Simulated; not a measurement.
# H2Sr2I2, PBE: a self-consistent calculation at fixed positions

Program: an electronic-structure code (development build), plane waves with its own PAW datasets. The cell is a crystal's, with a point defect. It was generated, and needn't be a real material.

## Input

Lengths are in Å, energies in eV and positions fractional. Keys for the starting density, mixing and convergence are left out.

```yaml
crystal:
  lattice:
    - [4.536982, 0.025711, -0.026334]
    - [0.025711, 4.49433, 0.018919]
    - [-0.050909, 0.036574, 8.617118]
  atoms:
    - { symbol: H, position: [0.978379, 0.498628, 0.218687] }
    - { symbol: Sr, position: [0.501294, 0.994513, 0.817534] }
    - { symbol: Sr, position: [0.990168, 0.002827, 0.013742] }
    - { symbol: H, position: [0.504181, 0.517128, 0.008326] }
    - { symbol: I, position: [0.983374, 0.509937, 0.701248] }
    - { symbol: I, position: [0.475261, 0.970258, 0.308625] }
kpoints:
  mp_grid: { grid: [4, 4, 2], shift: [0.5, 0.0, 0.5] }
magnetization:
  spin_polarized: false
scf:
  occupations: { method: fermi_dirac }
  lower_state_search: "off"
hamiltonian:
  pseudopotentials: { kind: paw }
  xc: pbe
basis:
  ecutwfc: 420
```

## Result

- Free energy: -22146.1837 eV per cell, -3691.0306 eV per atom (its zero depends on the PAW datasets)
- Energy extrapolated to zero smearing: -22146.1357 eV per cell
- Valence electrons: 56
- k-points at the start of the run: 16
- Spin: not polarised

Electrons near each atom are the smooth valence density's integral over a sphere (radii in Å: H 0.66, Sr 1.40, I 1.40). The spheres may overlap, only waves up to 11 Å⁻¹ are summed, and the values aren't ionic charges.

| Atom | Electrons |
|---|---|
| H 1 | 0.51 |
| Sr 2 | 8.13 |
| Sr 3 | 8.10 |
| H 4 | 0.55 |
| I 5 | 15.12 |
| I 6 | 15.04 |

Long-wave Fourier components of the smooth valence density, as the integral over the cell of the density times exp(-iG·r), in electrons:

| h k l | d, Å | Re | Im |
|---|---|---|---|
| 0 0 1 | 8.616 | 3.07 | 6.21 |
| 1 0 0 | 4.537 | 0.08 | -0.04 |
| 0 1 0 | 4.494 | 11.1 | 3.48 |
| 0 0 2 | 4.308 | -18.1 | 4.76 |
| 1 0 -1 | 4.034 | 6.52 | -15.8 |
| 0 1 1 | 3.999 | 7.94 | -18.2 |
| 1 0 1 | 3.995 | 0.57 | 17.2 |
| 0 1 -1 | 3.971 | 5.54 | 16.3 |
| 1 1 0 | 3.211 | -20.6 | -4.15 |
| 1 -1 0 | 3.175 | -20.9 | -0.84 |
| 1 0 -2 | 3.143 | 3.82 | 18.2 |
| 0 1 2 | 3.123 | 1.30 | 14.0 |
| 1 0 2 | 3.106 | 7.25 | -17.0 |
| 0 1 -2 | 3.097 | 3.40 | -18.0 |

This state isn't known to be the ground state.
